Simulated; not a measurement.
# Lu2O2I2, PBE: a self-consistent calculation at fixed positions

Program: an electronic-structure code (development build), plane waves with its own PAW datasets. The cell is disordered. It was generated, and needn't be a real material.

## Input

Lengths are in Å, energies in eV and positions fractional. Keys for the starting density, mixing and convergence are left out.

```yaml
crystal:
  lattice:
    - [5.312922, 0.601044, 0.018885]
    - [-0.584394, 5.650614, -0.194163]
    - [-0.793846, 0.412882, 4.482082]
  atoms:
    - { symbol: Lu, position: [0.714488, 0.604781, 0.655184] }
    - { symbol: Lu, position: [0.165994, 0.418717, 0.252985] }
    - { symbol: O, position: [0.238219, 0.880356, 0.134839] }
    - { symbol: O, position: [0.270522, 0.794197, 0.733272] }
    - { symbol: I, position: [0.646433, 0.04914, 0.190538] }
    - { symbol: I, position: [0.962246, 0.095384, 0.745174] }
kpoints:
  mp_grid: { grid: [4, 3, 4], shift: [0.5, 0.0, 0.5] }
magnetization:
  spin_polarized: false
scf:
  occupations: { method: fermi_dirac }
  lower_state_search: "off"
hamiltonian:
  pseudopotentials: { kind: paw }
  xc: pbe
basis:
  ecutwfc: 420
```

## Result

- Free energy: -45619.2757 eV per cell, -7603.2126 eV per atom (its zero depends on the PAW datasets)
- Energy extrapolated to zero smearing: -45619.2066 eV per cell
- Valence electrons: 96
- k-points at the start of the run: 24
- Spin: not polarised

Electrons near each atom are the smooth valence density's integral over a sphere (radii in Å: Lu 1.40, O 0.95, I 1.40). The spheres may overlap, only waves up to 11 Å⁻¹ are summed, and the values aren't ionic charges.

| Atom | Electrons |
|---|---|
| Lu 1 | 22.69 |
| Lu 2 | 22.69 |
| O 3 | 5.43 |
| O 4 | 5.39 |
| I 5 | 15.15 |
| I 6 | 15.21 |

Long-wave Fourier components of the smooth valence density, as its integral over the cell times exp(-iG·r), in electrons:

| h k l | d, Å | Re | Im |
|---|---|---|---|
| 0 1 0 | 5.667 | -5.30 | -0.60 |
| 1 0 0 | 5.278 | 10.9 | 5.93 |
| 0 0 1 | 4.499 | -4.61 | -1.40 |
| 1 1 0 | 3.905 | -9.33 | -6.13 |
| 1 -1 0 | 3.821 | 4.45 | 18.2 |
| 1 0 -1 | 3.732 | 24.2 | -13.5 |
| 0 1 1 | 3.663 | -3.07 | -3.63 |
| 0 1 -1 | 3.399 | 31.2 | -7.48 |
| 1 -1 -1 | 3.188 | -35.1 | -18.7 |
| 1 0 1 | 3.182 | -23.3 | -5.63 |
| 1 1 -1 | 3.050 | -29.3 | -12.7 |
| 1 1 1 | 2.857 | 36.6 | 32.0 |
| 0 2 0 | 2.833 | 20.6 | -9.93 |
| 1 -1 1 | 2.698 | 9.54 | 26.5 |

This state isn't known to be the ground state.
